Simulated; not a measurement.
# YTe, PBE: a self-consistent calculation at fixed positions

Program: an electronic-structure code (development build), plane waves with its own PAW datasets. The cell matches entry 9008769 of the Crystallography Open Database, at 1.033 times its volume per atom.

## Input

Lengths are in Å, energies in eV and positions fractional. Keys for the starting density, mixing and convergence are left out.

```yaml
crystal:
  lattice:
    - [0.0, 3.080767, 3.080767]
    - [3.080767, 0.0, 3.080767]
    - [3.080767, 3.080767, 0.0]
  atoms:
    - { symbol: "Y", position: [0.0, 0.0, 0.0] }
    - { symbol: Te, position: [0.5, 0.5, 0.5] }
kpoints:
  mp_grid: { grid: [5, 5, 5], shift: [0.0, 0.0, 0.0] }
magnetization:
  spin_polarized: false
scf:
  occupations: { method: gaussian, width: 0.0245 }
  lower_state_search: "off"
hamiltonian:
  pseudopotentials: { kind: paw }
  xc: pbe
basis:
  ecutwfc: 420
```

## Result

- Free energy: -10831.2771 eV per cell, -5415.6385 eV per atom (its zero depends on the PAW datasets)
- Energy extrapolated to zero smearing: -10831.2763 eV per cell
- Valence electrons: 27
- k-points at the start of the run: 10
- Spin: not polarised

Electrons near each atom are the smooth valence density's integral over a sphere (radii in Å: Y 1.40, Te 1.40). The spheres may overlap, only waves up to 11 Å⁻¹ are summed, and the values aren't ionic charges.

| Atom | Electrons |
|---|---|
| Y 1 | 8.86 |
| Te 2 | 14.27 |

Long-wave Fourier components of the smooth valence density, as its integral over the cell times exp(-iG·r), in electrons:

| h k l | d, Å | Re | Im |
|---|---|---|---|
| 0 0 1 | 3.557 | -4.55 | 0.00 |
| 0 1 0 | 3.557 | -4.55 | 0.00 |
| 1 0 0 | 3.557 | -4.55 | 0.00 |
| 1 1 1 | 3.557 | -4.55 | 0.00 |
| 0 1 1 | 3.081 | 14.9 | 0.00 |
| 1 0 1 | 3.081 | 14.9 | 0.00 |
| 1 1 0 | 3.081 | 14.9 | 0.00 |
| 0 1 -1 | 2.178 | 10.0 | 0.00 |
| 1 0 -1 | 2.178 | 10.0 | 0.00 |
| 1 1 2 | 2.178 | 10.0 | 0.00 |
| 1 2 1 | 2.178 | 10.0 | 0.00 |
| 1 -1 0 | 2.178 | 10.0 | 0.00 |
| 2 1 1 | 2.178 | 10.0 | 0.00 |
| 0 1 2 | 1.858 | -2.91 | 0.00 |

This state isn't known to be the ground state.
